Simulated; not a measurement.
# Ga6O8, PBE: a self-consistent calculation at fixed positions

Program: an electronic-structure code (development build), plane waves with its own PAW datasets. The cell is a known structure type with other elements put in, then strained and with its atoms displaced. It was generated, and needn't be a real material.

## Input

Lengths are in Å, energies in eV and positions fractional. Keys for the starting density, mixing and convergence are left out.

```yaml
crystal:
  lattice:
    - [0.165524, 4.511774, 4.668604]
    - [4.680692, 0.14991, 4.684218]
    - [4.816153, 4.662849, 0.014449]
  atoms:
    - { symbol: Ga, position: [0.151556, 0.129389, 0.128829] }
    - { symbol: Ga, position: [0.899499, 0.895067, 0.867068] }
    - { symbol: Ga, position: [0.501959, 0.457835, 0.54021] }
    - { symbol: Ga, position: [0.983305, 0.46602, 0.566057] }
    - { symbol: Ga, position: [0.47314, 0.528308, 0.01021] }
    - { symbol: Ga, position: [0.569124, 0.954445, 0.483376] }
    - { symbol: O, position: [0.286582, 0.280286, 0.26691] }
    - { symbol: O, position: [0.29033, 0.719736, 0.693694] }
    - { symbol: O, position: [0.203133, 0.29825, 0.70007] }
    - { symbol: O, position: [0.736358, 0.350196, 0.700022] }
    - { symbol: O, position: [0.689363, 0.297189, 0.274014] }
    - { symbol: O, position: [0.75762, 0.767342, 0.720079] }
    - { symbol: O, position: [0.264748, 0.661948, 0.307132] }
    - { symbol: O, position: [0.721045, 0.779177, 0.273743] }
kpoints:
  mp_grid: { grid: [4, 4, 4], shift: [0.5, 0.0, 0.5] }
magnetization:
  spin_polarized: false
scf:
  occupations: { method: fermi_dirac }
  lower_state_search: "off"
hamiltonian:
  pseudopotentials: { kind: paw }
  xc: pbe
basis:
  ecutwfc: 420
```

## Result

- Free energy: -27233.2553 eV per cell, -1945.2325 eV per atom (its zero depends on the PAW datasets)
- Energy extrapolated to zero smearing: -27233.1857 eV per cell
- Valence electrons: 126
- k-points at the start of the run: 32
- Spin: not polarised

Electrons near each atom are the smooth valence density's integral over a sphere (radii in Å: Ga 1.40, O 0.95). The spheres may overlap, only waves up to 11 Å⁻¹ are summed, and the values aren't ionic charges.

| Atom | Electrons |
|---|---|
| Ga 1 | 11.50 |
| Ga 2 | 11.65 |
| Ga 3 | 12.34 |
| Ga 4 | 13.52 |
| Ga 5 | 11.82 |
| Ga 6 | 12.30 |
| O 7 | 5.52 |
| O 8 | 5.57 |
| O 9 | 5.77 |
| O 10 | 5.72 |
| O 11 | 5.55 |
| O 12 | 5.57 |
| O 13 | 5.53 |
| O 14 | 5.58 |

Long-wave Fourier components of the smooth valence density, as its integral over the cell times exp(-iG·r), in electrons:

| h k l | d, Å | Re | Im |
|---|---|---|---|
| 1 1 1 | 5.455 | 12.3 | 0.16 |
| 0 0 1 | 5.433 | -16.4 | 4.95 |
| 0 1 0 | 5.220 | -15.3 | -0.77 |
| 1 0 0 | 5.197 | -10.4 | 1.59 |
| 1 1 0 | 4.669 | 0.26 | 3.39 |
| 0 1 1 | 4.658 | 2.12 | -5.25 |
| 1 0 1 | 4.505 | -1.08 | 2.36 |
| 1 1 2 | 3.350 | -18.5 | 2.98 |
| 1 2 1 | 3.308 | -20.9 | 8.37 |
| 1 0 -1 | 3.287 | 19.6 | -15.3 |
| 0 1 -1 | 3.243 | 20.0 | 7.55 |
| 2 1 1 | 3.241 | -16.9 | 6.49 |
| 1 -1 0 | 3.137 | 22.1 | 9.37 |
| 1 2 2 | 2.859 | -20.4 | 2.14 |

This state isn't known to be the ground state.
